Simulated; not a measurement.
# Tl4Hg8, a composed functional: a self-consistent calculation at fixed positions

Program: an electronic-structure code (development build), plane waves with its own PAW datasets. The cell is a known structure type with other elements put in, then strained and with its atoms displaced. It was generated, and needn't be a real material.

## Input

Lengths are in Å, energies in eV and positions fractional. Keys for the starting density, mixing and convergence are left out.

```yaml
crystal:
  lattice:
    - [6.104196, -0.171779, 0.119709]
    - [-0.175432, 6.762095, -0.220614]
    - [0.160313, -0.289293, 8.333829]
  atoms:
    - { symbol: Tl, position: [0.003019, 0.990839, 0.011701] }
    - { symbol: Tl, position: [0.479894, 0.028182, 0.502273] }
    - { symbol: Tl, position: [0.471066, 0.493986, 0.986008] }
    - { symbol: Tl, position: [0.987638, 0.502514, 0.475376] }
    - { symbol: Hg, position: [0.136146, 0.108336, 0.395834] }
    - { symbol: Hg, position: [0.395341, 0.891849, 0.909693] }
    - { symbol: Hg, position: [0.600455, 0.424774, 0.597732] }
    - { symbol: Hg, position: [0.863198, 0.588821, 0.098282] }
    - { symbol: Hg, position: [0.866921, 0.867935, 0.594871] }
    - { symbol: Hg, position: [0.629837, 0.113024, 0.117323] }
    - { symbol: Hg, position: [0.385826, 0.628367, 0.385812] }
    - { symbol: Hg, position: [0.05722, 0.392517, 0.954186] }
kpoints:
  mp_grid: { grid: [3, 3, 2], shift: [0.0, 0.0, 0.5] }
magnetization:
  spin_polarized: false
scf:
  occupations: { method: fermi_dirac }
  lower_state_search: "off"
hamiltonian:
  pseudopotentials: { kind: paw }
  xc:
    exchange: { pbe: { weight: 1.0, kappa: 0.455, mu: 0.1977 } }
    correlation: pbesol
basis:
  ecutwfc: 420
```

## Result

- Free energy: -155832.9536 eV per cell, -12986.0795 eV per atom (its zero depends on the PAW datasets)
- Energy extrapolated to zero smearing: -155832.8760 eV per cell
- Valence electrons: 212
- k-points at the start of the run: 9
- Spin: not polarised

Electrons near each atom are the smooth valence density's integral over a sphere (radii in Å: Tl 1.40, Hg 1.40). The spheres may overlap, only waves up to 11 Å⁻¹ are summed, and the values aren't ionic charges.

| Atom | Electrons |
|---|---|
| Tl 1 | 11.45 |
| Tl 2 | 11.49 |
| Tl 3 | 11.40 |
| Tl 4 | 11.45 |
| Hg 5 | 18.73 |
| Hg 6 | 18.67 |
| Hg 7 | 18.68 |
| Hg 8 | 19.19 |
| Hg 9 | 18.61 |
| Hg 10 | 18.68 |
| Hg 11 | 18.65 |
| Hg 12 | 19.22 |

Long-wave Fourier components of the smooth valence density, as its integral over the cell times exp(-iG·r), in electrons:

| h k l | d, Å | Re | Im |
|---|---|---|---|
| 0 0 1 | 8.316 | 3.16 | -11.9 |
| 0 1 0 | 6.743 | -4.16 | 3.04 |
| 1 0 0 | 6.095 | -1.95 | 5.09 |
| 0 1 -1 | 5.415 | 3.40 | -5.51 |
| 0 1 1 | 5.077 | -8.18 | -4.41 |
| 1 0 1 | 5.003 | 2.44 | -0.95 |
| 1 0 -1 | 4.833 | 11.4 | 7.84 |
| 1 -1 0 | 4.644 | -2.46 | -4.14 |
| 1 1 0 | 4.409 | -4.27 | -10.8 |
| 1 -1 1 | 4.186 | -24.9 | 13.1 |
| 0 0 2 | 4.158 | 78.5 | -3.45 |
| 1 -1 -1 | 3.934 | -33.1 | 2.03 |
| 1 1 -1 | 3.922 | -16.2 | -6.26 |
| 1 1 1 | 3.868 | -17.3 | -2.72 |

This state isn't known to be the ground state.
